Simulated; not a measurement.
# Na2MgC4O6PtRb2, r2SCAN: a self-consistent calculation at fixed positions

Program: an electronic-structure code (development build), plane waves with its own PAW datasets. The cell is a stack of two films. It was generated, and needn't be a real material.

## Input

Lengths are in Å, energies in eV and positions fractional. Keys for the starting density, mixing and convergence are left out.

```yaml
crystal:
  lattice:
    - [5.083301, -0.009296, -0.009557]
    - [-0.010549, 5.755038, -0.010473]
    - [-0.017245, -0.016654, 9.139839]
  atoms:
    - { symbol: Na, position: [0.15174, 0.717257, 0.049026] }
    - { symbol: Na, position: [0.660336, 0.963107, 0.140985] }
    - { symbol: Mg, position: [0.669104, 0.505406, 0.308854] }
    - { symbol: C, position: [0.160169, 0.216193, 0.232216] }
    - { symbol: C, position: [0.141294, 0.793059, 0.384036] }
    - { symbol: O, position: [0.409285, 0.259047, 0.274987] }
    - { symbol: O, position: [0.960852, 0.286806, 0.315329] }
    - { symbol: O, position: [0.096784, 0.126491, 0.11016] }
    - { symbol: O, position: [0.90646, 0.758652, 0.352419] }
    - { symbol: O, position: [0.347723, 0.737313, 0.29634] }
    - { symbol: O, position: [0.719246, 0.577966, 0.079592] }
    - { symbol: C, position: [0.54204, 0.274924, 0.53351] }
    - { symbol: C, position: [0.773198, 0.276895, 0.534904] }
    - { symbol: Pt, position: [0.16972, 0.286019, 0.533011] }
    - { symbol: Rb, position: [0.459133, 0.286852, 0.852397] }
    - { symbol: Rb, position: [0.892731, 0.785952, 0.694227] }
kpoints:
  mp_grid: { grid: [4, 3, 2], shift: [0.0, 0.5, 0.0] }
magnetization:
  spin_polarized: false
scf:
  occupations: { method: fermi_dirac, width: 0.0467 }
  lower_state_search: "off"
hamiltonian:
  pseudopotentials: { kind: paw }
  xc: r2scan
basis:
  ecutwfc: 500
```

## Result

- Free energy: -28411.8732 eV per cell, -1775.7421 eV per atom (its zero depends on the PAW datasets)
- Energy extrapolated to zero smearing: -28411.8451 eV per cell
- Valence electrons: 116
- k-points at the start of the run: 14
- Spin: not polarised

Electrons near each atom are the smooth valence density's integral over a sphere (radii in Å: Na 1.40, Mg 1.40, C 1.06, O 0.95, Pt 1.40, Rb 1.40). The spheres may overlap, only waves up to 11 Å⁻¹ are summed, and the values aren't ionic charges.

| Atom | Electrons |
|---|---|
| Na 1 | 8.28 |
| Na 2 | 8.34 |
| Mg 3 | 9.79 |
| C 4 | 5.64 |
| C 5 | 4.89 |
| O 6 | 5.93 |
| O 7 | 5.96 |
| O 8 | 5.98 |
| O 9 | 6.01 |
| O 10 | 5.83 |
| O 11 | 5.53 |
| C 12 | 4.68 |
| C 13 | 4.57 |
| Pt 14 | 17.28 |
| Rb 15 | 7.48 |
| Rb 16 | 7.45 |

Long-wave Fourier components of the smooth valence density, as its integral over the cell times exp(-iG·r), in electrons:

| h k l | d, Å | Re | Im |
|---|---|---|---|
| 0 0 1 | 9.140 | -13.0 | -33.2 |
| 0 1 0 | 5.755 | -8.70 | -13.5 |
| 1 0 0 | 5.083 | 8.48 | -4.30 |
| 0 1 -1 | 4.878 | 2.76 | 15.7 |
| 0 1 1 | 4.862 | 12.3 | 19.8 |
| 0 0 2 | 4.570 | -1.76 | -7.53 |
| 1 0 -1 | 4.449 | -10.6 | 4.62 |
| 1 0 1 | 4.435 | -5.46 | 5.51 |
| 1 -1 0 | 3.817 | 17.2 | -9.99 |
| 1 1 0 | 3.803 | -8.49 | 2.17 |
| 0 1 -2 | 3.585 | -1.06 | 3.88 |
| 0 1 2 | 3.572 | -2.44 | -18.7 |
| 1 -1 -1 | 3.523 | -8.92 | -5.59 |
| 1 -1 1 | 3.522 | -5.40 | -2.28 |

This state isn't known to be the ground state.
